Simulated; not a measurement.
# NC2O2H5, r2SCAN: a self-consistent calculation at fixed positions

Program: an electronic-structure code (development build), plane waves with its own PAW datasets. The cell is a crystal's, with a point defect. It was generated, and needn't be a real material.

## Input

Lengths are in Å, energies in eV and positions fractional. Keys for the starting density, mixing and convergence are left out.

```yaml
crystal:
  lattice:
    - [0.722804, 3.119088, 2.547729]
    - [2.298848, -3.21858, 2.486768]
    - [3.117067, 3.220024, -2.512482]
  atoms:
    - { symbol: "N", position: [0.463651, 0.028008, 0.931324] }
    - { symbol: C, position: [0.884089, 0.759666, 0.415602] }
    - { symbol: C, position: [0.607858, 0.717869, 0.685929] }
    - { symbol: O, position: [0.890269, 0.543438, 0.143629] }
    - { symbol: H, position: [0.057963, 0.011453, 0.475393] }
    - { symbol: H, position: [0.383365, 0.574182, 0.592472] }
    - { symbol: H, position: [0.728097, 0.590228, 0.770487] }
    - { symbol: H, position: [0.335847, 0.994821, 0.133856] }
    - { symbol: O, position: [0.278732, 0.116894, 0.865338] }
    - { symbol: H, position: [0.669015, 0.195806, 0.977243] }
kpoints:
  mp_grid: { grid: [5, 4, 4], shift: [0.0, 0.5, 0.5] }
magnetization:
  spin_polarized: false
scf:
  occupations: { method: fermi_dirac }
  lower_state_search: "off"
hamiltonian:
  pseudopotentials: { kind: paw }
  xc: r2scan
basis:
  ecutwfc: 500
```

## Result

- Free energy: -2097.6972 eV per cell, -209.7697 eV per atom (its zero depends on the PAW datasets)
- Energy extrapolated to zero smearing: -2097.6970 eV per cell
- Valence electrons: 30
- k-points at the start of the run: 40
- Spin: not polarised

Electrons near each atom are the smooth valence density's integral over a sphere (radii in Å: N 1.02, C 1.06, O 0.95, H 0.66). The spheres may overlap, only waves up to 11 Å⁻¹ are summed, and the values aren't ionic charges.

| Atom | Electrons |
|---|---|
| N 1 | 6.73 |
| C 2 | 4.24 |
| C 3 | 4.48 |
| O 4 | 5.72 |
| H 5 | 0.67 |
| H 6 | 0.77 |
| H 7 | 0.88 |
| H 8 | 0.88 |
| O 9 | 6.53 |
| H 10 | 0.85 |

Long-wave Fourier components of the smooth valence density, as the integral over the cell of the density times exp(-iG·r), in electrons:

| h k l | d, Å | Re | Im |
|---|---|---|---|
| 0 0 1 | 4.560 | 6.71 | 3.62 |
| 0 1 0 | 4.295 | 2.76 | 3.10 |
| 0 1 -1 | 3.971 | 1.21 | -12.4 |
| 1 0 0 | 3.928 | -1.61 | 0.92 |
| 1 0 1 | 3.454 | 1.82 | -11.2 |
| 1 -1 1 | 3.169 | -8.44 | -1.71 |
| 1 1 0 | 2.904 | -11.7 | -5.62 |
| 1 -1 0 | 2.893 | 0.65 | -9.15 |
| 0 1 1 | 2.661 | 4.40 | 0.15 |
| 1 0 -1 | 2.653 | -6.26 | 3.89 |
| 1 1 -1 | 2.525 | -9.16 | -2.19 |
| 0 1 -2 | 2.434 | -0.65 | -9.87 |
| 1 -1 2 | 2.385 | 0.84 | 2.10 |
| 1 1 1 | 2.381 | -3.48 | -3.52 |

This state isn't known to be the ground state.
